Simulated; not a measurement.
# Ge2PrPt2, a composed functional: a self-consistent calculation at fixed positions

Program: an electronic-structure code (development build), plane waves with its own PAW datasets. The cell is a known structure type with other elements put in, at an estimated volume. It was generated, and needn't be a real material.

## Input

Lengths are in Å, energies in eV and positions fractional. Keys for the starting density, mixing and convergence are left out.

```yaml
crystal:
  lattice:
    - [0.0, 4.299654, 0.0]
    - [4.299654, 0.0, 0.0]
    - [2.149827, 2.149827, -4.955951]
  atoms:
    - { symbol: Ge, position: [0.375, 0.375, 0.25] }
    - { symbol: Ge, position: [0.625, 0.625, 0.75] }
    - { symbol: Pr, position: [0.0, 0.0, 0.0] }
    - { symbol: Pt, position: [0.75, 0.25, 0.5] }
    - { symbol: Pt, position: [0.25, 0.75, 0.5] }
kpoints:
  mp_grid: { grid: [5, 5, 4], shift: [0.5, 0.5, 0.5] }
magnetization:
  spin_polarized: false
scf:
  occupations: { method: gaussian, width: 0.1749 }
  lower_state_search: standard
hamiltonian:
  pseudopotentials: { kind: paw }
  xc: { exchange: r2scan, correlation: pbe }
basis:
  ecutwfc: 500
```

## Result

- Free energy: -40625.0927 eV per cell, -8125.0185 eV per atom (its zero depends on the PAW datasets)
- Energy extrapolated to zero smearing: -40625.0109 eV per cell
- Valence electrons: 77
- k-points at the start of the run: 30
- Spin: not polarised

Electrons near each atom are the smooth valence density's integral over a sphere (radii in Å: Ge 1.40, Pr 1.40, Pt 1.40). The spheres may overlap, only waves up to 11 Å⁻¹ are summed, and the values aren't ionic charges.

| Atom | Electrons |
|---|---|
| Ge 1 | 13.43 |
| Ge 2 | 13.43 |
| Pr 3 | 10.32 |
| Pt 4 | 17.29 |
| Pt 5 | 17.29 |

Long-wave Fourier components of the smooth valence density, as the integral over the cell of the density times exp(-iG·r), in electrons:

| h k l | d, Å | Re | Im |
|---|---|---|---|
| 0 0 1 | 4.956 | -20.5 | 0.00 |
| 0 1 0 | 3.945 | -8.00 | 0.00 |
| 0 1 1 | 3.945 | -8.00 | 0.00 |
| 1 0 0 | 3.945 | -8.00 | 0.00 |
| 1 0 1 | 3.945 | -8.00 | 0.00 |
| 1 1 1 | 3.040 | 2.97 | 0.00 |
| 1 -1 0 | 3.040 | 2.97 | 0.00 |
| 0 1 2 | 2.620 | 17.0 | 0.00 |
| 0 1 -1 | 2.620 | 17.0 | 0.00 |
| 1 0 2 | 2.620 | 17.0 | 0.00 |
| 1 0 -1 | 2.620 | 17.0 | 0.00 |
| 1 1 0 | 2.591 | 23.1 | 0.00 |
| 1 1 2 | 2.591 | 23.1 | 0.00 |
| 1 -1 1 | 2.591 | 23.1 | 0.00 |

This state isn't known to be the ground state. Spin polarisation was switched off, and a magnetic state may lie much lower.
